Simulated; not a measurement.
# C5NH4, r2SCAN0: a self-consistent calculation at fixed positions

Program: an electronic-structure code (development build), plane waves with its own PAW datasets. The system is an isolated atom, molecule or cluster in a periodic box.

## Input

Lengths are in Å, energies in eV and positions fractional. Keys for the starting density, mixing and convergence are left out.

```yaml
crystal:
  lattice:
    - [14.03646, 0.0, 0.0]
    - [0.0, 11.593728, 0.0]
    - [0.0, 0.0, 13.147125]
  atoms:
    - { symbol: C, position: [0.545029327, 0.416678772, 0.451353946], spin: 1.0 }
    - { symbol: C, position: [0.585211382, 0.432561323, 0.546510324], spin: 0.0 }
    - { symbol: "N", position: [0.53728894, 0.500150056, 0.618483031], spin: 0.0 }
    - { symbol: C, position: [0.453436194, 0.552336437, 0.594546145], spin: 0.0 }
    - { symbol: C, position: [0.413855478, 0.540853602, 0.496772844], spin: 0.0 }
    - { symbol: C, position: [0.460096709, 0.468913692, 0.425824982], spin: 0.0 }
    - { symbol: H, position: [0.649885074, 0.395427471, 0.568659774], spin: 0.0 }
    - { symbol: H, position: [0.422629259, 0.604572529, 0.649316506], spin: 0.0 }
    - { symbol: H, position: [0.350114926, 0.577461864, 0.479674496], spin: 0.0 }
    - { symbol: H, position: [0.428529686, 0.455821488, 0.350683494], spin: 0.0 }
kpoints:
  mp_grid: { grid: [1, 1, 1], shift: [0, 0, 0] }
magnetization:
  spin_polarized: true
scf:
  occupations: { method: gaussian, width: 0.1545 }
hamiltonian:
  pseudopotentials: { kind: paw }
  xc: r2scan0
basis:
  ecutwfc: 500
```

## Result

- Free energy: -1702.5190 eV per cell, -170.2519 eV per atom (its zero depends on the PAW datasets)
- Valence electrons: 29
- k-points at the start of the run: 1
- Spin: collinear
- Total spin moment of the cell: about 1.0 μB

Electrons near each atom are the smooth valence density's integral over a sphere (radii in Å: C 1.06, N 1.02, H 0.66). The spheres may overlap, only waves up to 11 Å⁻¹ are summed, and the values aren't ionic charges. The spin moments are the program's own, from other spheres that don't overlap.

| Atom | Electrons | Spin moment, μB |
|---|---|---|
| C 1 | 4.33 | 0.33 |
| C 2 | 4.72 | -0.01 |
| N 3 | 5.33 | 0.08 |
| C 4 | 4.81 | -0.01 |
| C 5 | 4.73 | 0.02 |
| C 6 | 4.67 | -0.01 |
| H 7 | 0.93 | 0.00 |
| H 8 | 0.95 | 0.00 |
| H 9 | 0.98 | 0.00 |
| H 10 | 0.87 | 0.01 |

Long-wave Fourier components of the smooth valence density, as its integral over the cell times exp(-iG·r), in electrons:

| h k l | d, Å | Re | Im |
|---|---|---|---|
| 1 0 0 | 14.037 | -25.7 | -0.65 |
| 0 0 1 | 13.147 | -24.5 | 3.99 |
| 0 1 0 | 11.594 | -26.2 | -1.86 |
| 1 0 1 | 9.595 | 20.4 | -3.00 |
| 1 0 -1 | 9.595 | 22.9 | 4.12 |
| 1 1 0 | 8.939 | 26.1 | 2.43 |
| 1 -1 0 | 8.939 | 20.4 | -0.91 |
| 0 1 1 | 8.696 | 20.6 | -1.83 |
| 0 1 -1 | 8.696 | 23.5 | 5.52 |
| 1 1 1 | 7.392 | -19.4 | 1.65 |
| 1 1 -1 | 7.392 | -24.8 | -6.39 |
| 1 -1 1 | 7.392 | -17.2 | 3.58 |
| 1 -1 -1 | 7.392 | -16.7 | -1.63 |
| 2 0 0 | 7.018 | 17.4 | 1.02 |

This state isn't known to be the ground state.
